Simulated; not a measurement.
# Fe2S2, revPBE: a self-consistent calculation at fixed positions

Program: an electronic-structure code (development build), plane waves with its own PAW datasets. The cell is a known structure type with other elements put in, at an estimated volume. It was generated, and needn't be a real material.

## Input

Lengths are in Å, energies in eV and positions fractional. Keys for the starting density, mixing and convergence are left out.

```yaml
crystal:
  lattice:
    - [3.420425, 0.0, 0.0]
    - [-1.710212, 2.962179, 0.0]
    - [0.0, 0.0, 5.707983]
  atoms:
    - { symbol: Fe, position: [0.0, 0.0, 0.0] }
    - { symbol: Fe, position: [0.0, 0.0, 0.5] }
    - { symbol: S, position: [0.33333, 0.66667, 0.25] }
    - { symbol: S, position: [0.66666, 0.33333, 0.75] }
kpoints:
  mp_grid: { grid: [6, 6, 3], shift: [0.0, 0.0, 0.0] }
magnetization:
  spin_polarized: false
scf:
  occupations: { method: fermi_dirac, width: 0.1378 }
  lower_state_search: "off"
hamiltonian:
  pseudopotentials: { kind: paw }
  xc: revpbe
basis:
  ecutwfc: 420
```

## Result

- Free energy: -10777.1379 eV per cell, -2694.2845 eV per atom (its zero depends on the PAW datasets)
- Energy extrapolated to zero smearing: -10776.9256 eV per cell
- Valence electrons: 44
- k-points at the start of the run: 14
- Spin: not polarised

Electrons near each atom are the smooth valence density's integral over a sphere (radii in Å: Fe 1.40, S 1.32). The spheres may overlap, only waves up to 11 Å⁻¹ are summed, and the values aren't ionic charges.

| Atom | Electrons |
|---|---|
| Fe 1 | 15.67 |
| Fe 2 | 15.67 |
| S 3 | 5.45 |
| S 4 | 5.45 |

Long-wave Fourier components of the smooth valence density, as its integral over the cell times exp(-iG·r), in electrons:

| h k l | d, Å | Re | Im |
|---|---|---|---|
| 1 0 0 | 2.962 | 20.2 | 0.00 |
| 1 -1 0 | 2.962 | 20.2 | 0.00 |
| 0 1 0 | 2.962 | 20.2 | 0.00 |
| 0 0 2 | 2.854 | 17.5 | 0.00 |
| 1 0 1 | 2.629 | -3.41 | 0.00 |
| 1 0 -1 | 2.629 | 3.41 | 0.00 |
| 1 -1 1 | 2.629 | 3.41 | 0.00 |
| 1 -1 -1 | 2.629 | -3.41 | 0.00 |
| 0 1 1 | 2.629 | 3.41 | 0.00 |
| 0 1 -1 | 2.629 | -3.41 | 0.00 |
| 1 0 2 | 2.055 | 18.2 | 0.00 |
| 1 0 -2 | 2.055 | 18.2 | 0.00 |
| 1 -1 2 | 2.055 | 18.2 | 0.00 |
| 1 -1 -2 | 2.055 | 18.2 | 0.00 |

This state isn't known to be the ground state.
